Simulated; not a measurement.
# Cu6S8P2, a composed functional: a self-consistent calculation at fixed positions

Program: an electronic-structure code (development build), plane waves with its own PAW datasets. The cell matches entry 7706794 of the Crystallography Open Database, at 1.044 times its volume per atom.

## Input

Lengths are in Å, energies in eV and positions fractional. Keys for the starting density, mixing and convergence are left out.

```yaml
crystal:
  lattice:
    - [7.38395371, 0.0, 0.0]
    - [0.0, 6.42551776, 0.0]
    - [0.0, 0.0, 6.17059084]
  atoms:
    - { symbol: Cu, position: [0.5, 0.35265, 0.58397] }
    - { symbol: Cu, position: [0.0, 0.64735, 0.08397] }
    - { symbol: Cu, position: [0.24561, 0.82142, 0.57297] }
    - { symbol: Cu, position: [0.25439, 0.17858, 0.07297] }
    - { symbol: Cu, position: [0.75439, 0.82142, 0.57297] }
    - { symbol: Cu, position: [0.74561, 0.17858, 0.07297] }
    - { symbol: S, position: [0.2332, 0.16833, 0.6968] }
    - { symbol: S, position: [0.2668, 0.83167, 0.1968] }
    - { symbol: S, position: [0.7668, 0.16833, 0.6968] }
    - { symbol: S, position: [0.7332, 0.83167, 0.1968] }
    - { symbol: S, position: [0.0, 0.3177, 0.2447] }
    - { symbol: S, position: [0.5, 0.6823, 0.7447] }
    - { symbol: S, position: [0.0, 0.6281, 0.704] }
    - { symbol: S, position: [0.5, 0.3719, 0.204] }
    - { symbol: P, position: [0.0, 0.3231, 0.5853] }
    - { symbol: P, position: [0.5, 0.6769, 0.0853] }
kpoints:
  mp_grid: { grid: [3, 3, 3], shift: [0.5, 0.5, 0.5] }
magnetization:
  spin_polarized: false
scf:
  occupations: { method: gaussian, width: 0.0213 }
  lower_state_search: "off"
hamiltonian:
  pseudopotentials: { kind: paw }
  xc:
    exchange: { pbe: { weight: 1.0, kappa: 1.243, mu: 0.1908 } }
    correlation: pbesol
basis:
  ecutwfc: 420
```

## Result

- Free energy: -48449.5089 eV per cell, -3028.0943 eV per atom (its zero depends on the PAW datasets)
- Energy extrapolated to zero smearing: -48449.5089 eV per cell
- Valence electrons: 172
- k-points at the start of the run: 8
- Spin: not polarised

Electrons near each atom are the smooth valence density's integral over a sphere (radii in Å: Cu 1.40, S 1.32, P 1.39). The spheres may overlap, only waves up to 11 Å⁻¹ are summed, and the values aren't ionic charges.

| Atom | Electrons |
|---|---|
| Cu 1 | 18.56 |
| Cu 2 | 18.56 |
| Cu 3 | 18.64 |
| Cu 4 | 18.64 |
| Cu 5 | 18.64 |
| Cu 6 | 18.64 |
| S 7 | 5.51 |
| S 8 | 5.51 |
| S 9 | 5.51 |
| S 10 | 5.51 |
| S 11 | 5.56 |
| S 12 | 5.56 |
| S 13 | 5.54 |
| S 14 | 5.54 |
| P 15 | 5.35 |
| P 16 | 5.35 |

Long-wave Fourier components of the smooth valence density, as its integral over the cell times exp(-iG·r), in electrons:

| h k l | d, Å | Re | Im |
|---|---|---|---|
| 0 1 0 | 6.426 | 4.75 | 0.00 |
| 1 1 0 | 4.847 | 0.00 | 19.8 |
| 1 -1 0 | 4.847 | 0.00 | -19.8 |
| 1 0 1 | 4.735 | 19.3 | -11.6 |
| 1 0 -1 | 4.735 | 19.3 | 11.6 |
| 0 1 1 | 4.451 | -10.1 | -23.4 |
| 0 1 -1 | 4.451 | 10.1 | -23.4 |
| 1 1 1 | 3.812 | -14.3 | 7.83 |
| 1 1 -1 | 3.812 | -14.3 | -7.83 |
| 1 -1 1 | 3.812 | -14.3 | 7.83 |
| 1 -1 -1 | 3.812 | -14.3 | -7.83 |
| 2 0 0 | 3.692 | -26.6 | 0.00 |
| 0 2 0 | 3.213 | -58.0 | 0.00 |
| 2 1 0 | 3.201 | -57.5 | 0.00 |

This state isn't known to be the ground state.
